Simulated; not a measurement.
# Tl2HgGeSe4, PBE: a self-consistent calculation at fixed positions

Program: an electronic-structure code (development build), plane waves with its own PAW datasets. The cell is a known structure type with other elements put in, then strained and with its atoms displaced. It was generated, and needn't be a real material.

## Input

Lengths are in Å, energies in eV and positions fractional. Keys for the starting density, mixing and convergence are left out.

```yaml
crystal:
  lattice:
    - [-4.043019, 4.006476, 3.357336]
    - [4.063186, -3.96285, 3.3296]
    - [3.983625, 3.903456, -3.305756]
  atoms:
    - { symbol: Tl, position: [0.486651, 0.978718, 0.502565] }
    - { symbol: Tl, position: [0.024062, 0.516442, 0.501627] }
    - { symbol: Hg, position: [0.480363, 0.497462, 0.014246] }
    - { symbol: Ge, position: [0.983925, 0.000633, 0.002293] }
    - { symbol: Se, position: [0.368366, 0.367839, 0.351125] }
    - { symbol: Se, position: [0.587806, 0.957899, 0.021868] }
    - { symbol: Se, position: [0.060999, 0.059012, 0.657818] }
    - { symbol: Se, position: [0.960431, 0.627956, 0.012403] }
kpoints:
  mp_grid: { grid: [4, 4, 3], shift: [0.0, 0.0, 0.0] }
magnetization:
  spin_polarized: false
scf:
  occupations: { method: gaussian, width: 0.0185 }
  lower_state_search: "off"
hamiltonian:
  pseudopotentials: { kind: paw }
  xc: pbe
basis:
  ecutwfc: 420
```

## Result

- Free energy: -62875.2740 eV per cell, -7859.4092 eV per atom (its zero depends on the PAW datasets)
- Energy extrapolated to zero smearing: -62875.2740 eV per cell
- Valence electrons: 124
- k-points at the start of the run: 26
- Spin: not polarised

Electrons near each atom are the smooth valence density's integral over a sphere (radii in Å: Tl 1.40, Hg 1.40, Ge 1.40, Se 1.40). The spheres may overlap, only waves up to 11 Å⁻¹ are summed, and the values aren't ionic charges.

| Atom | Electrons |
|---|---|
| Tl 1 | 11.18 |
| Tl 2 | 11.17 |
| Hg 3 | 18.54 |
| Ge 4 | 12.95 |
| Se 5 | 15.00 |
| Se 6 | 14.91 |
| Se 7 | 14.94 |
| Se 8 | 14.96 |

Long-wave Fourier components of the smooth valence density, as its integral over the cell times exp(-iG·r), in electrons:

| h k l | d, Å | Re | Im |
|---|---|---|---|
| 1 -1 0 | 5.683 | 19.8 | 1.93 |
| 0 0 1 | 5.599 | 20.2 | -4.01 |
| 0 1 0 | 5.158 | 2.46 | 0.46 |
| 1 0 0 | 5.139 | 0.27 | -7.93 |
| 1 0 -1 | 5.127 | -1.65 | 0.88 |
| 0 1 -1 | 5.073 | 0.23 | 1.02 |
| 1 -1 -1 | 4.023 | 13.6 | -0.17 |
| 1 -1 1 | 3.954 | 14.7 | 0.46 |
| 1 1 -1 | 3.343 | -3.75 | 0.76 |
| 2 -1 -1 | 3.176 | 0.62 | -33.0 |
| 1 -2 0 | 3.174 | -8.62 | 34.7 |
| 2 -1 0 | 3.161 | -0.90 | -33.7 |
| 0 1 1 | 3.160 | -3.65 | 31.2 |
| 1 0 1 | 3.139 | -5.02 | 33.1 |

This state isn't known to be the ground state.
